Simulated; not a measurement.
# In4Au2Ca2, RPBE: a self-consistent calculation at fixed positions

Program: an electronic-structure code (development build), plane waves with its own PAW datasets. The cell is a known structure type with other elements put in, at an estimated volume, with no exact symmetry. It was generated, and needn't be a real material.

## Input

Lengths are in Å, energies in eV and positions fractional. Keys for the starting density, mixing and convergence are left out.

```yaml
crystal:
  lattice:
    - [4.51096876, 0.06873899, 0.04934149]
    - [2.17453656, -5.23028392, 0.03303621]
    - [-0.08214023, 0.01182546, -8.1774951]
  atoms:
    - { symbol: In, position: [0.296531, 0.278361, 0.930121] }
    - { symbol: In, position: [0.585732, 0.72509, 0.421485] }
    - { symbol: In, position: [0.609009, 0.672239, 0.073708] }
    - { symbol: In, position: [0.314482, 0.287665, 0.568861] }
    - { symbol: Au, position: [0.780107, 0.405916, 0.777689] }
    - { symbol: Au, position: [0.231195, 0.580849, 0.256904] }
    - { symbol: Ca, position: [0.0821, 0.837724, 0.756908] }
    - { symbol: Ca, position: [0.850765, 0.172639, 0.281598] }
kpoints:
  mp_grid: { grid: [4, 4, 3], shift: [0.0, 0.5, 0.5] }
magnetization:
  spin_polarized: false
scf:
  occupations: { method: fermi_dirac }
  lower_state_search: "off"
hamiltonian:
  pseudopotentials: { kind: paw }
  xc: rpbe
basis:
  ecutwfc: 420
```

## Result

- Free energy: -52396.0385 eV per cell, -6549.5048 eV per atom (its zero depends on the PAW datasets)
- Energy extrapolated to zero smearing: -52395.9759 eV per cell
- Valence electrons: 110
- k-points at the start of the run: 24
- Spin: not polarised

Electrons near each atom are the smooth valence density's integral over a sphere (radii in Å: In 1.40, Au 1.40, Ca 1.40). The spheres may overlap, only waves up to 11 Å⁻¹ are summed, and the values aren't ionic charges.

| Atom | Electrons |
|---|---|
| In 1 | 11.59 |
| In 2 | 11.63 |
| In 3 | 11.61 |
| In 4 | 11.49 |
| Au 5 | 18.00 |
| Au 6 | 18.09 |
| Ca 7 | 8.41 |
| Ca 8 | 8.45 |

Long-wave Fourier components of the smooth valence density, as its integral over the cell times exp(-iG·r), in electrons:

| h k l | d, Å | Re | Im |
|---|---|---|---|
| 0 0 1 | 8.176 | 1.04 | -0.99 |
| 0 1 0 | 5.263 | -30.6 | -2.33 |
| 0 1 -1 | 4.432 | -24.1 | -3.48 |
| 0 1 1 | 4.418 | 15.4 | 1.29 |
| 1 0 0 | 4.191 | -7.44 | -4.94 |
| 1 1 0 | 4.099 | 2.75 | -5.72 |
| 0 0 2 | 4.088 | -18.3 | 9.93 |
| 1 0 -1 | 3.757 | 8.21 | -4.55 |
| 1 0 1 | 3.703 | -5.60 | 9.42 |
| 1 1 -1 | 3.695 | -9.02 | 0.42 |
| 1 1 1 | 3.635 | 9.60 | -8.60 |
| 0 1 -2 | 3.234 | 7.28 | -0.36 |
| 0 1 2 | 3.223 | 12.5 | -1.98 |
| 1 0 -2 | 2.953 | -18.0 | -7.08 |

This state isn't known to be the ground state.
